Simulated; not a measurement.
# CrF3K, PBE +U with spin-orbit coupling: a self-consistent calculation at fixed positions

Program: an electronic-structure code (development build), plane waves with its own PAW datasets. The cell is a known structure type with other elements put in, at an estimated volume. It was generated, and needn't be a real material.

## Input

Lengths are in Å, energies in eV and positions fractional. Keys for the starting density, mixing and convergence are left out.

```yaml
crystal:
  lattice:
    - [4.30094281, 0.0, 0.0]
    - [0.0, 4.30094281, 0.0]
    - [0.0, 0.0, 4.30094281]
  atoms:
    - { symbol: Cr, position: [0.0, 0.0, 0.0] }
    - { symbol: F, position: [0.5, 0.0, 0.0] }
    - { symbol: F, position: [0.0, 0.5, 0.0] }
    - { symbol: F, position: [0.0, 0.0, 0.5] }
    - { symbol: K, position: [0.5, 0.5, 0.5] }
kpoints:
  mp_grid: { grid: [4, 4, 4], shift: [0.5, 0.5, 0.5] }
magnetization:
  noncollinear: true
  spin_orbit: true
scf:
  occupations: { method: fermi_dirac, width: 0.0103 }
hamiltonian:
  pseudopotentials: { kind: paw_fr }
  xc: pbe
  hubbard:
    projectors: all-electron-ortho-atomic
    sites: [{ species: Cr, l: d, u_eff: 5.22 }]
basis:
  ecutwfc: 420
```

## Result

- Free energy: -7340.7673 eV per cell, -1468.1535 eV per atom (its zero depends on the PAW datasets)
- Energy extrapolated to zero smearing: -7340.7673 eV per cell
- Valence electrons: 44
- k-points at the start of the run: 4
- Spin: spinor wavefunctions, with every site's spin moment under 0.01 μB

Electrons near each atom are the smooth valence density's integral over a sphere (radii in Å: Cr 1.40, F 0.96, K 1.40). The spheres may overlap, only waves up to 11 Å⁻¹ are summed, and the values aren't ionic charges.

| Atom | Electrons |
|---|---|
| Cr 1 | 12.96 |
| F 2 | 6.70 |
| F 3 | 6.70 |
| F 4 | 6.70 |
| K 5 | 7.81 |

Eigenvalues of the Hubbard occupation matrices (spin and orbital together):

- Cr 1 3d: 0.04 0.04 0.10 0.10 0.10 0.10 0.99 0.99 0.99 0.99

Long-wave Fourier components of the smooth valence density, as its integral over the cell times exp(-iG·r), in electrons:

| h k l | d, Å | Re | Im |
|---|---|---|---|
| 0 0 1 | 4.301 | 10.9 | 0.00 |
| 0 1 0 | 4.301 | 10.9 | 0.00 |
| 1 0 0 | 4.301 | 10.9 | 0.00 |
| 0 1 1 | 3.041 | 8.90 | 0.00 |
| 0 1 -1 | 3.041 | 8.90 | 0.00 |
| 1 0 1 | 3.041 | 8.90 | 0.00 |
| 1 0 -1 | 3.041 | 8.90 | 0.00 |
| 1 1 0 | 3.041 | 8.90 | 0.00 |
| 1 -1 0 | 3.041 | 8.90 | 0.00 |
| 1 1 1 | 2.483 | -10.6 | 0.00 |
| 1 1 -1 | 2.483 | -10.6 | 0.00 |
| 1 -1 1 | 2.483 | -10.6 | 0.00 |
| 1 -1 -1 | 2.483 | -10.6 | 0.00 |
| 0 0 2 | 2.151 | 23.4 | 0.00 |

A later search on this cell and these settings reached a lower state, so the state above isn't the ground state.
